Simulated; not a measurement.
# Zn2Mn4O8, a composed functional: a self-consistent calculation at fixed positions

Program: an electronic-structure code (development build), plane waves with its own PAW datasets. The cell is strained, with displaced atoms. It was generated, and needn't be a real material.

## Input

Lengths are in Å, energies in eV and positions fractional. Keys for the starting density, mixing and convergence are left out.

```yaml
crystal:
  lattice:
    - [-0.002663, 5.918251, 0.003552]
    - [5.901811, -0.002663, -0.015121]
    - [2.961777, 2.954927, -4.747239]
  atoms:
    - { symbol: Zn, position: [0.985009, 0.001569, 0.994542] }
    - { symbol: Zn, position: [0.749655, 0.279418, 0.477048] }
    - { symbol: Mn, position: [0.889625, 0.660329, 0.695567] }
    - { symbol: Mn, position: [0.393187, 0.62387, 0.242823] }
    - { symbol: Mn, position: [0.348739, 0.610417, 0.760581] }
    - { symbol: Mn, position: [0.356674, 0.113654, 0.262964] }
    - { symbol: O, position: [0.620843, 0.375453, 0.22307] }
    - { symbol: O, position: [0.14875, 0.46409, 0.696876] }
    - { symbol: O, position: [0.135074, 0.393486, 0.225909] }
    - { symbol: O, position: [0.152365, 0.842437, 0.725114] }
    - { symbol: O, position: [0.16195, 0.839135, 0.276451] }
    - { symbol: O, position: [0.61035, 0.376424, 0.760616] }
    - { symbol: O, position: [0.586182, 0.841463, 0.239138] }
    - { symbol: O, position: [0.610196, 0.811527, 0.77] }
kpoints:
  mp_grid: { grid: [4, 4, 4], shift: [0.5, 0.0, 0.0] }
magnetization:
  spin_polarized: false
scf:
  occupations: { method: fermi_dirac }
  lower_state_search: "off"
hamiltonian:
  pseudopotentials: { kind: paw }
  xc: { exchange: { b88: 0.3, rpw86: 0.7 }, correlation: pbesol }
basis:
  ecutwfc: 420
```

## Result

- Free energy: -26965.4818 eV per cell, -1926.1058 eV per atom (its zero depends on the PAW datasets)
- Energy extrapolated to zero smearing: -26965.1043 eV per cell
- Valence electrons: 132
- k-points at the start of the run: 32
- Spin: not polarised

Electrons near each atom are the smooth valence density's integral over a sphere (radii in Å: Zn 1.40, Mn 1.40, O 0.95). The spheres may overlap, only waves up to 11 Å⁻¹ are summed, and the values aren't ionic charges.

| Atom | Electrons |
|---|---|
| Zn 1 | 11.01 |
| Zn 2 | 11.60 |
| Mn 3 | 15.08 |
| Mn 4 | 15.52 |
| Mn 5 | 15.51 |
| Mn 6 | 14.62 |
| O 7 | 5.64 |
| O 8 | 5.72 |
| O 9 | 5.61 |
| O 10 | 5.68 |
| O 11 | 5.68 |
| O 12 | 5.61 |
| O 13 | 5.73 |
| O 14 | 5.64 |

Long-wave Fourier components of the smooth valence density, as the integral over the cell of the density times exp(-iG·r), in electrons:

| h k l | d, Å | Re | Im |
|---|---|---|---|
| 1 0 0 | 5.023 | -9.63 | -13.0 |
| 0 1 1 | 5.022 | -9.56 | -11.5 |
| 1 0 1 | 5.018 | -11.0 | 11.7 |
| 0 1 0 | 4.999 | -14.2 | 15.8 |
| 0 0 1 | 4.741 | -4.12 | -2.00 |
| 1 -1 0 | 4.181 | -1.76 | -0.65 |
| 1 1 1 | 4.177 | -7.48 | 1.37 |
| 1 -1 -1 | 3.143 | 17.6 | 7.54 |
| 1 1 2 | 3.139 | 16.2 | 7.78 |
| 1 1 0 | 3.130 | 19.3 | 2.25 |
| 1 -1 1 | 3.129 | 17.6 | 9.44 |
| 2 0 1 | 2.959 | 18.0 | -2.26 |
| 0 2 1 | 2.951 | 18.5 | -0.74 |
| 0 1 2 | 2.792 | 27.8 | -17.4 |

This state isn't known to be the ground state. Spin polarisation was switched off, and a magnetic state may lie much lower.
